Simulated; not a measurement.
# Ir6Hf2B8, r2SCAN: a self-consistent calculation at fixed positions

Program: an electronic-structure code (development build), plane waves with its own PAW datasets. The cell is strained, with displaced atoms. It was generated, and needn't be a real material.

## Input

Lengths are in Å, energies in eV and positions fractional. Keys for the starting density, mixing and convergence are left out.

```yaml
crystal:
  lattice:
    - [7.385378, 0.010028, -0.048483]
    - [-3.684005, 6.374213, 0.101772]
    - [-0.022398, 0.041358, 3.599785]
  atoms:
    - { symbol: Ir, position: [0.079196, 0.338248, 0.231669] }
    - { symbol: Ir, position: [0.748237, 0.068477, 0.710901] }
    - { symbol: Ir, position: [0.659191, 0.733433, 0.224036] }
    - { symbol: Ir, position: [0.921422, 0.641012, 0.712774] }
    - { symbol: Ir, position: [0.229311, 0.922056, 0.214624] }
    - { symbol: Ir, position: [0.329699, 0.265333, 0.795852] }
    - { symbol: Hf, position: [0.318219, 0.672035, 0.708645] }
    - { symbol: Hf, position: [0.665352, 0.311803, 0.266693] }
    - { symbol: B, position: [0.991022, 0.996388, 0.982996] }
    - { symbol: B, position: [0.00069, 0.003113, 0.494448] }
    - { symbol: B, position: [0.390022, 0.442674, 0.240995] }
    - { symbol: B, position: [0.941389, 0.396768, 0.760665] }
    - { symbol: B, position: [0.545198, 0.942491, 0.203506] }
    - { symbol: B, position: [0.609605, 0.563825, 0.756296] }
    - { symbol: B, position: [0.056144, 0.612609, 0.246804] }
    - { symbol: B, position: [0.432717, 0.041629, 0.736933] }
kpoints:
  mp_grid: { grid: [3, 3, 5], shift: [0.0, 0.0, 0.0] }
magnetization:
  spin_polarized: false
scf:
  occupations: { method: fermi_dirac }
  lower_state_search: "off"
hamiltonian:
  pseudopotentials: { kind: paw }
  xc: r2scan
basis:
  ecutwfc: 500
```

## Result

- Free energy: -104417.3640 eV per cell, -6526.0853 eV per atom (its zero depends on the PAW datasets)
- Energy extrapolated to zero smearing: -104417.2959 eV per cell
- Valence electrons: 178
- k-points at the start of the run: 23
- Spin: not polarised

Electrons near each atom are the smooth valence density's integral over a sphere (radii in Å: Ir 1.40, Hf 1.40, B 1.15). The spheres may overlap, only waves up to 11 Å⁻¹ are summed, and the values aren't ionic charges.

| Atom | Electrons |
|---|---|
| Ir 1 | 16.65 |
| Ir 2 | 16.54 |
| Ir 3 | 16.63 |
| Ir 4 | 16.84 |
| Ir 5 | 16.65 |
| Ir 6 | 16.63 |
| Hf 7 | 24.29 |
| Hf 8 | 24.25 |
| B 9 | 3.15 |
| B 10 | 3.09 |
| B 11 | 3.51 |
| B 12 | 3.65 |
| B 13 | 3.21 |
| B 14 | 3.36 |
| B 15 | 3.62 |
| B 16 | 3.18 |

Long-wave Fourier components of the smooth valence density, as the integral over the cell of the density times exp(-iG·r), in electrons:

| h k l | d, Å | Re | Im |
|---|---|---|---|
| 1 0 0 | 6.399 | -7.68 | -1.76 |
| 1 -1 0 | 6.383 | -15.6 | 0.57 |
| 0 1 0 | 6.378 | -12.3 | -0.92 |
| 2 -1 0 | 3.692 | 5.34 | -2.20 |
| 1 1 0 | 3.689 | 10.4 | 2.80 |
| 1 -2 0 | 3.680 | 10.8 | 0.52 |
| 0 0 1 | 3.599 | -2.77 | -0.95 |
| 2 0 0 | 3.200 | -31.9 | -5.37 |
| 2 -2 0 | 3.192 | -22.3 | 2.87 |
| 0 2 0 | 3.189 | -29.4 | -2.51 |
| 0 1 1 | 3.167 | -14.5 | -6.05 |
| 1 -1 -1 | 3.166 | 24.7 | -1.32 |
| 1 0 1 | 3.138 | 16.1 | -3.76 |
| 1 0 -1 | 3.136 | -17.1 | -6.00 |

This state isn't known to be the ground state.
